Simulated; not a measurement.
# NaLi5Sn4, PBE: a self-consistent calculation at fixed positions

Program: an electronic-structure code (development build), plane waves with its own PAW datasets. The cell is strained, with displaced atoms. It was generated, and needn't be a real material.

## Input

Lengths are in Å, energies in eV and positions fractional. Keys for the starting density, mixing and convergence are left out.

```yaml
crystal:
  lattice:
    - [4.860736, -0.03723, -0.04377]
    - [-2.46261, 3.883274, 0.060963]
    - [-2.539372, 1.40813, 10.227272]
  atoms:
    - { symbol: Na, position: [0.510134, 0.472659, 0.510863] }
    - { symbol: Li, position: [0.57118, 0.385124, 0.784409] }
    - { symbol: Li, position: [0.959378, 0.033689, 0.813649] }
    - { symbol: Sn, position: [0.786312, 0.237554, 0.290081] }
    - { symbol: Sn, position: [0.693375, 0.319888, 0.029362] }
    - { symbol: Li, position: [0.85657, 0.140768, 0.564761] }
    - { symbol: Sn, position: [0.193103, 0.753883, 0.660029] }
    - { symbol: Li, position: [0.046371, 0.953771, 0.175922] }
    - { symbol: Sn, position: [0.315204, 0.68947, 0.958665] }
    - { symbol: Li, position: [0.106218, 0.835121, 0.425533] }
kpoints:
  mp_grid: { grid: [5, 5, 2], shift: [0.5, 0.5, 0.5] }
magnetization:
  spin_polarized: false
scf:
  occupations: { method: fermi_dirac }
  lower_state_search: "off"
hamiltonian:
  pseudopotentials: { kind: paw }
  xc: pbe
basis:
  ecutwfc: 420
```

## Result

- Free energy: -26607.3901 eV per cell, -2660.7390 eV per atom (its zero depends on the PAW datasets)
- Energy extrapolated to zero smearing: -26607.3507 eV per cell
- Valence electrons: 80
- k-points at the start of the run: 25
- Spin: not polarised

Electrons near each atom are the smooth valence density's integral over a sphere (radii in Å: Na 1.40, Li 1.40, Sn 1.40). The spheres may overlap, only waves up to 11 Å⁻¹ are summed, and the values aren't ionic charges.

| Atom | Electrons |
|---|---|
| Na 1 | 8.42 |
| Li 2 | 2.85 |
| Li 3 | 2.68 |
| Sn 4 | 12.32 |
| Sn 5 | 12.52 |
| Li 6 | 2.83 |
| Sn 7 | 12.41 |
| Li 8 | 2.65 |
| Sn 9 | 12.38 |
| Li 10 | 2.92 |

Long-wave Fourier components of the smooth valence density, as its integral over the cell times exp(-iG·r), in electrons:

| h k l | d, Å | Re | Im |
|---|---|---|---|
| 0 0 1 | 10.190 | 4.55 | 2.58 |
| 0 0 2 | 5.095 | 11.0 | -3.36 |
| 1 -1 -1 | 4.120 | -12.5 | -0.05 |
| 1 0 0 | 4.046 | -3.76 | 2.24 |
| 1 -1 0 | 3.973 | -22.0 | -4.72 |
| 1 0 -1 | 3.951 | -22.0 | 4.43 |
| 0 1 0 | 3.824 | -9.06 | -1.99 |
| 0 1 1 | 3.764 | -19.2 | -4.41 |
| 1 -1 -2 | 3.683 | 11.4 | -3.40 |
| 1 0 1 | 3.595 | 13.6 | 0.09 |
| 0 1 -1 | 3.421 | 15.1 | 0.75 |
| 1 0 -2 | 3.404 | -11.3 | -1.25 |
| 0 0 3 | 3.397 | 16.7 | 8.83 |
| 1 -1 1 | 3.389 | -9.05 | 4.10 |

This state isn't known to be the ground state.
